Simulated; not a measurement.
# Se4Al2FeS2K4, r2SCAN: a self-consistent calculation at fixed positions

Program: an electronic-structure code (development build), plane waves with its own PAW datasets. The cell is a stack of two films. It was generated, and needn't be a real material.

## Input

Lengths are in Å, energies in eV and positions fractional. Keys for the starting density, mixing and convergence are left out.

```yaml
crystal:
  lattice:
    - [5.482816, 0.00673, -0.079193]
    - [2.734923, -5.205999, -0.120061]
    - [-0.200391, 0.211273, 13.755683]
  atoms:
    - { symbol: Se, position: [0.358925, 0.186231, 0.279852] }
    - { symbol: Se, position: [0.614848, 0.583691, 0.17331] }
    - { symbol: Se, position: [0.961504, 0.91245, 0.055853] }
    - { symbol: Se, position: [0.049809, 0.797292, 0.353477] }
    - { symbol: Al, position: [0.760037, 0.846946, 0.210883] }
    - { symbol: Al, position: [0.438021, 0.48832, 0.322296] }
    - { symbol: Fe, position: [0.095142, 0.245638, 0.111965] }
    - { symbol: S, position: [0.657952, 0.525845, 0.58241] }
    - { symbol: S, position: [0.018824, 0.831155, 0.832453] }
    - { symbol: K, position: [0.019388, 0.840451, 0.648367] }
    - { symbol: K, position: [0.363793, 0.166221, 0.909062] }
    - { symbol: K, position: [0.341996, 0.193269, 0.517546] }
    - { symbol: K, position: [0.661674, 0.53619, 0.780514] }
kpoints:
  mp_grid: { grid: [4, 4, 2], shift: [0.5, 0.0, 0.0] }
magnetization:
  spin_polarized: false
scf:
  occupations: { method: fermi_dirac }
  lower_state_search: "off"
hamiltonian:
  pseudopotentials: { kind: paw }
  xc: r2scan
basis:
  ecutwfc: 500
```

## Result

- Free energy: -35465.2802 eV per cell, -2728.0985 eV per atom (its zero depends on the PAW datasets)
- Energy extrapolated to zero smearing: -35465.2258 eV per cell
- Valence electrons: 134
- k-points at the start of the run: 16
- Spin: not polarised

Electrons near each atom are the smooth valence density's integral over a sphere (radii in Å: Se 1.40, Al 1.40, Fe 1.40, S 1.32, K 1.40). The spheres may overlap, only waves up to 11 Å⁻¹ are summed, and the values aren't ionic charges.

| Atom | Electrons |
|---|---|
| Se 1 | 15.38 |
| Se 2 | 15.29 |
| Se 3 | 14.95 |
| Se 4 | 15.30 |
| Al 5 | 2.55 |
| Al 6 | 2.70 |
| Fe 7 | 15.16 |
| S 8 | 5.20 |
| S 9 | 5.26 |
| K 10 | 7.94 |
| K 11 | 7.82 |
| K 12 | 7.81 |
| K 13 | 7.89 |

Long-wave Fourier components of the smooth valence density, as its integral over the cell times exp(-iG·r), in electrons:

| h k l | d, Å | Re | Im |
|---|---|---|---|
| 0 0 1 | 13.746 | 14.0 | -33.4 |
| 0 0 2 | 6.873 | -14.2 | -15.2 |
| 0 1 0 | 5.207 | 9.54 | 2.07 |
| 0 1 -1 | 4.920 | 13.0 | -2.73 |
| 1 0 0 | 4.857 | 14.8 | -11.8 |
| 1 1 0 | 4.844 | -0.65 | 2.93 |
| 0 1 1 | 4.821 | -2.10 | -9.84 |
| 1 1 -1 | 4.627 | 2.28 | -21.1 |
| 1 0 -1 | 4.596 | 21.9 | 7.59 |
| 0 0 3 | 4.582 | -2.87 | -4.09 |
| 1 0 1 | 4.563 | -1.61 | 3.78 |
| 1 1 1 | 4.513 | -0.61 | -3.60 |
| 0 1 -2 | 4.214 | 19.1 | -14.5 |
| 0 1 2 | 4.090 | 9.63 | 2.03 |

This state isn't known to be the ground state.
